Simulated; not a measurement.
# IrCu3S8Yb4, PBE: a self-consistent calculation at fixed positions

Program: an electronic-structure code (development build), plane waves with its own PAW datasets. The cell is a crystal's, with a point defect. It was generated, and needn't be a real material.

## Input

Lengths are in Å, energies in eV and positions fractional. Keys for the starting density, mixing and convergence are left out.

```yaml
crystal:
  lattice:
    - [13.651539, -0.255253, -0.141489]
    - [-0.075862, 4.022399, -0.008249]
    - [-0.066943, -0.013133, 6.166688]
  atoms:
    - { symbol: Ir, position: [0.453129, 0.256677, 0.362486] }
    - { symbol: Cu, position: [0.052126, 0.72038, 0.878165] }
    - { symbol: Cu, position: [0.943648, 0.25984, 0.116246] }
    - { symbol: Cu, position: [0.564287, 0.771586, 0.620419] }
    - { symbol: S, position: [0.302206, 0.23029, 0.233416] }
    - { symbol: S, position: [0.219766, 0.72426, 0.738667] }
    - { symbol: S, position: [0.793773, 0.243132, 0.272183] }
    - { symbol: S, position: [0.720771, 0.745047, 0.752274] }
    - { symbol: Yb, position: [0.138122, 0.237721, 0.497302] }
    - { symbol: Yb, position: [0.374985, 0.769835, 0.965107] }
    - { symbol: Yb, position: [0.623027, 0.254892, 0.01337] }
    - { symbol: Yb, position: [0.865717, 0.687911, 0.5063] }
    - { symbol: S, position: [0.458823, 0.231933, 0.76168] }
    - { symbol: S, position: [0.04134, 0.779349, 0.27051] }
    - { symbol: S, position: [0.963787, 0.257217, 0.73593] }
    - { symbol: S, position: [0.541814, 0.784015, 0.251598] }
kpoints:
  mp_grid: { grid: [2, 5, 3], shift: [0.5, 0.5, 0.0] }
magnetization:
  spin_polarized: false
scf:
  occupations: { method: fermi_dirac, width: 0.0171 }
  lower_state_search: "off"
hamiltonian:
  pseudopotentials: { kind: paw }
  xc: pbe
basis:
  ecutwfc: 420
```

## Result

- Free energy: -94222.9610 eV per cell, -5888.9351 eV per atom (its zero depends on the PAW datasets)
- Energy extrapolated to zero smearing: -94222.9466 eV per cell
- Valence electrons: 218
- k-points at the start of the run: 15
- Spin: not polarised

Electrons near each atom are the smooth valence density's integral over a sphere (radii in Å: Ir 1.40, Cu 1.40, S 1.32, Yb 1.40). The spheres may overlap, only waves up to 11 Å⁻¹ are summed, and the values aren't ionic charges.

| Atom | Electrons |
|---|---|
| Ir 1 | 16.03 |
| Cu 2 | 18.42 |
| Cu 3 | 18.47 |
| Cu 4 | 18.56 |
| S 5 | 5.51 |
| S 6 | 5.43 |
| S 7 | 5.44 |
| S 8 | 5.38 |
| Yb 9 | 22.02 |
| Yb 10 | 22.16 |
| Yb 11 | 22.05 |
| Yb 12 | 22.14 |
| S 13 | 5.50 |
| S 14 | 5.40 |
| S 15 | 5.43 |
| S 16 | 5.52 |

Long-wave Fourier components of the smooth valence density, as its integral over the cell times exp(-iG·r), in electrons:

| h k l | d, Å | Re | Im |
|---|---|---|---|
| 1 0 0 | 13.642 | -0.50 | 2.42 |
| 2 0 0 | 6.821 | 46.8 | -1.81 |
| 0 0 1 | 6.166 | 1.68 | 4.86 |
| 1 0 -1 | 5.664 | -18.0 | -0.79 |
| 1 0 1 | 5.574 | -10.2 | -3.50 |
| 2 0 -1 | 4.623 | -11.7 | 5.37 |
| 3 0 0 | 4.547 | -1.95 | 6.83 |
| 2 0 1 | 4.526 | 30.3 | 3.89 |
| 0 1 0 | 4.020 | -4.60 | 1.80 |
| 1 -1 0 | 3.896 | -11.2 | -3.66 |
| 1 1 0 | 3.817 | -11.1 | -9.91 |
| 3 0 -1 | 3.697 | 72.0 | -8.32 |
| 3 0 1 | 3.623 | 80.0 | -0.14 |
| 2 -1 0 | 3.522 | 20.3 | -6.97 |

This state isn't known to be the ground state.
